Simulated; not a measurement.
# La3ScS8Cu4, r2SCAN: a self-consistent calculation at fixed positions

Program: an electronic-structure code (development build), plane waves with its own PAW datasets. The cell is a crystal's, with a point defect. It was generated, and needn't be a real material.

## Input

Lengths are in Å, energies in eV and positions fractional. Keys for the starting density, mixing and convergence are left out.

```yaml
crystal:
  lattice:
    - [6.387194, -0.002745, -0.005504]
    - [-0.003032, 7.101232, 0.006788]
    - [-1.020805, 0.006792, 6.581854]
  atoms:
    - { symbol: La, position: [0.831838, 0.054288, 0.214828] }
    - { symbol: Sc, position: [0.184086, 0.54408, 0.300847] }
    - { symbol: La, position: [0.182021, 0.936405, 0.822109] }
    - { symbol: La, position: [0.801918, 0.458785, 0.67108] }
    - { symbol: S, position: [0.446414, 0.578218, 0.725069] }
    - { symbol: S, position: [0.555725, 0.126983, 0.786511] }
    - { symbol: S, position: [0.5431, 0.367167, 0.245998] }
    - { symbol: S, position: [0.406803, 0.894329, 0.215162] }
    - { symbol: Cu, position: [0.406447, 0.184124, 0.438611] }
    - { symbol: Cu, position: [0.572326, 0.702951, 0.043598] }
    - { symbol: Cu, position: [0.598907, 0.829447, 0.571542] }
    - { symbol: Cu, position: [0.391545, 0.349378, 0.843885] }
    - { symbol: S, position: [0.102232, 0.237904, 0.475428] }
    - { symbol: S, position: [0.960302, 0.735838, 0.024041] }
    - { symbol: S, position: [0.929388, 0.7829, 0.526614] }
    - { symbol: S, position: [0.087082, 0.227897, 0.995386] }
kpoints:
  mp_grid: { grid: [3, 3, 3], shift: [0.0, 0.5, 0.0] }
magnetization:
  spin_polarized: false
scf:
  occupations: { method: fermi_dirac, width: 0.1356 }
  lower_state_search: "off"
hamiltonian:
  pseudopotentials: { kind: paw }
  xc: r2scan
basis:
  ecutwfc: 500
```

## Result

- Free energy: -54725.8285 eV per cell, -3420.3643 eV per atom (its zero depends on the PAW datasets)
- Energy extrapolated to zero smearing: -54725.8232 eV per cell
- Valence electrons: 168
- k-points at the start of the run: 14
- Spin: not polarised

Electrons near each atom are the smooth valence density's integral over a sphere (radii in Å: La 1.40, Sc 1.40, S 1.32, Cu 1.40). The spheres may overlap, only waves up to 11 Å⁻¹ are summed, and the values aren't ionic charges.

| Atom | Electrons |
|---|---|
| La 1 | 8.32 |
| Sc 2 | 9.33 |
| La 3 | 8.50 |
| La 4 | 8.31 |
| S 5 | 6.12 |
| S 6 | 5.78 |
| S 7 | 5.53 |
| S 8 | 5.54 |
| Cu 9 | 19.18 |
| Cu 10 | 18.69 |
| Cu 11 | 18.65 |
| Cu 12 | 19.61 |
| S 13 | 5.78 |
| S 14 | 5.58 |
| S 15 | 5.67 |
| S 16 | 5.59 |

Long-wave Fourier components of the smooth valence density, as its integral over the cell times exp(-iG·r), in electrons:

| h k l | d, Å | Re | Im |
|---|---|---|---|
| 0 1 0 | 7.101 | 0.27 | 0.74 |
| 0 0 1 | 6.581 | -5.14 | 8.34 |
| 1 0 0 | 6.311 | -45.5 | -7.37 |
| 1 0 -1 | 4.952 | 2.87 | 8.49 |
| 0 1 1 | 4.832 | -10.4 | 3.33 |
| 0 1 -1 | 4.822 | -14.9 | 15.3 |
| 1 -1 0 | 4.718 | 30.7 | 5.11 |
| 1 1 0 | 4.716 | -26.0 | 5.15 |
| 1 0 1 | 4.240 | 2.55 | -11.2 |
| 1 -1 -1 | 4.066 | 3.49 | -4.76 |
| 1 1 -1 | 4.058 | 21.6 | -8.34 |
| 1 1 1 | 3.642 | 26.9 | -9.28 |
| 1 -1 1 | 3.639 | 23.5 | 18.5 |
| 0 2 0 | 3.551 | -29.8 | 6.79 |

This state isn't known to be the ground state.
